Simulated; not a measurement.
# Yb4S8Ni4, PBE: a self-consistent calculation at fixed positions

Program: an electronic-structure code (development build), plane waves with its own PAW datasets. The cell is a known structure type with other elements put in, then strained and with its atoms displaced. It was generated, and needn't be a real material.

## Input

Lengths are in Å, energies in eV and positions fractional. Keys for the starting density, mixing and convergence are left out.

```yaml
crystal:
  lattice:
    - [6.291977, 0.041607, 0.0844]
    - [0.045905, 6.993606, -0.049093]
    - [-0.909325, -0.052642, 6.507124]
  atoms:
    - { symbol: Yb, position: [0.824246, 0.057854, 0.201454] }
    - { symbol: Yb, position: [0.18493, 0.57773, 0.346906] }
    - { symbol: Yb, position: [0.186517, 0.950394, 0.789688] }
    - { symbol: Yb, position: [0.802948, 0.429134, 0.692829] }
    - { symbol: S, position: [0.408027, 0.632287, 0.725842] }
    - { symbol: S, position: [0.577335, 0.085483, 0.765393] }
    - { symbol: S, position: [0.585467, 0.39333, 0.285577] }
    - { symbol: S, position: [0.442284, 0.90312, 0.231022] }
    - { symbol: Ni, position: [0.42937, 0.172342, 0.434166] }
    - { symbol: Ni, position: [0.591484, 0.680784, 0.078718] }
    - { symbol: Ni, position: [0.557813, 0.804919, 0.569859] }
    - { symbol: Ni, position: [0.426776, 0.323839, 0.929949] }
    - { symbol: S, position: [0.058148, 0.241905, 0.502332] }
    - { symbol: S, position: [0.944676, 0.75122, 0.003821] }
    - { symbol: S, position: [0.90699, 0.754061, 0.508641] }
    - { symbol: S, position: [0.094052, 0.26659, 0.989289] }
kpoints:
  mp_grid: { grid: [3, 3, 3], shift: [0.5, 0.5, 0.0] }
magnetization:
  spin_polarized: false
scf:
  occupations: { method: fermi_dirac }
  lower_state_search: "off"
hamiltonian:
  pseudopotentials: { kind: paw }
  xc: pbe
basis:
  ecutwfc: 420
```

## Result

- Free energy: -85772.2082 eV per cell, -5360.7630 eV per atom (its zero depends on the PAW datasets)
- Energy extrapolated to zero smearing: -85771.7930 eV per cell
- Valence electrons: 216
- k-points at the start of the run: 14
- Spin: not polarised

Electrons near each atom are the smooth valence density's integral over a sphere (radii in Å: Yb 1.40, S 1.32, Ni 1.38). The spheres may overlap, only waves up to 11 Å⁻¹ are summed, and the values aren't ionic charges.

| Atom | Electrons |
|---|---|
| Yb 1 | 22.09 |
| Yb 2 | 22.11 |
| Yb 3 | 22.15 |
| Yb 4 | 22.11 |
| S 5 | 5.80 |
| S 6 | 5.49 |
| S 7 | 5.47 |
| S 8 | 5.56 |
| Ni 9 | 17.75 |
| Ni 10 | 17.67 |
| Ni 11 | 18.20 |
| Ni 12 | 17.65 |
| S 13 | 5.50 |
| S 14 | 5.42 |
| S 15 | 5.52 |
| S 16 | 5.46 |

Long-wave Fourier components of the smooth valence density, as its integral over the cell times exp(-iG·r), in electrons:

| h k l | d, Å | Re | Im |
|---|---|---|---|
| 0 1 0 | 6.993 | 2.21 | 1.92 |
| 0 0 1 | 6.518 | -9.56 | 3.09 |
| 1 0 0 | 6.243 | -25.7 | 0.67 |
| 1 0 -1 | 4.819 | -4.96 | 6.20 |
| 0 1 -1 | 4.803 | 1.15 | -1.81 |
| 0 1 1 | 4.734 | 7.18 | -5.36 |
| 1 1 0 | 4.683 | 2.29 | -4.09 |
| 1 -1 0 | 4.631 | 1.37 | -1.67 |
| 1 0 1 | 4.251 | 5.29 | 3.94 |
| 1 1 -1 | 4.004 | -27.8 | -1.15 |
| 1 -1 -1 | 3.933 | -12.3 | -0.59 |
| 1 -1 1 | 3.635 | 79.6 | -3.84 |
| 1 1 1 | 3.630 | 68.4 | 0.81 |
| 0 2 0 | 3.496 | 1.28 | -3.95 |

This state isn't known to be the ground state.
